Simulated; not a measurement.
# Na2N4P2, PBE: a self-consistent calculation at fixed positions

Program: an electronic-structure code (development build), plane waves with its own PAW datasets. The cell matches entry 1537232 of the Crystallography Open Database, at 1.016 times its volume per atom.

## Input

Lengths are in Å, energies in eV and positions fractional. Keys for the starting density, mixing and convergence are left out.

```yaml
crystal:
  lattice:
    - [-2.499577, 2.499577, 3.506978]
    - [2.499577, -2.499577, 3.506978]
    - [2.499577, 2.499577, -3.506978]
  atoms:
    - { symbol: Na, position: [0.5, 0.5, 0.0] }
    - { symbol: Na, position: [0.25, 0.75, 0.5] }
    - { symbol: "N", position: [0.375, 0.2489, 0.3739] }
    - { symbol: "N", position: [0.7511, 0.125, 0.1261] }
    - { symbol: "N", position: [0.875, 0.0011, 0.6261] }
    - { symbol: "N", position: [0.9989, 0.625, 0.8739] }
    - { symbol: P, position: [0.0, 0.0, 0.0] }
    - { symbol: P, position: [0.75, 0.25, 0.5] }
kpoints:
  mp_grid: { grid: [5, 5, 5], shift: [0.5, 0.5, 0.5] }
magnetization:
  spin_polarized: false
scf:
  occupations: { method: fermi_dirac }
  lower_state_search: "off"
hamiltonian:
  pseudopotentials: { kind: paw }
  xc: pbe
basis:
  ecutwfc: 420
```

## Result

- Free energy: -6025.0939 eV per cell, -753.1367 eV per atom (its zero depends on the PAW datasets)
- Energy extrapolated to zero smearing: -6025.0939 eV per cell
- Valence electrons: 48
- k-points at the start of the run: 18
- Spin: not polarised

Electrons near each atom are the smooth valence density's integral over a sphere (radii in Å: Na 1.40, N 1.02, P 1.39). The spheres may overlap, only waves up to 11 Å⁻¹ are summed, and the values aren't ionic charges.

| Atom | Electrons |
|---|---|
| Na 1 | 8.45 |
| Na 2 | 8.45 |
| N 3 | 5.33 |
| N 4 | 5.33 |
| N 5 | 5.33 |
| N 6 | 5.33 |
| P 7 | 7.59 |
| P 8 | 7.59 |

Long-wave Fourier components of the smooth valence density, as its integral over the cell times exp(-iG·r), in electrons:

| h k l | d, Å | Re | Im |
|---|---|---|---|
| 0 1 0 | 4.071 | -0.62 | 0.62 |
| 0 1 -1 | 4.071 | -0.62 | -0.62 |
| 1 0 0 | 4.071 | -0.62 | -0.62 |
| 1 0 -1 | 4.071 | -0.62 | 0.62 |
| 1 -1 1 | 2.500 | 8.23 | 0.00 |
| 1 -1 -1 | 2.500 | 8.23 | 0.00 |
| 0 2 -1 | 2.490 | 14.1 | -8.39 |
| 1 1 0 | 2.490 | 14.1 | 8.39 |
| 1 1 -2 | 2.490 | 14.1 | 8.39 |
| 2 0 -1 | 2.490 | 14.1 | -8.39 |
| 0 1 1 | 2.130 | -10.8 | -4.09 |
| 0 1 -2 | 2.130 | -4.09 | 10.8 |
| 1 0 1 | 2.130 | -4.09 | 10.8 |
| 1 0 -2 | 2.130 | -10.8 | -4.09 |

This state isn't known to be the ground state.
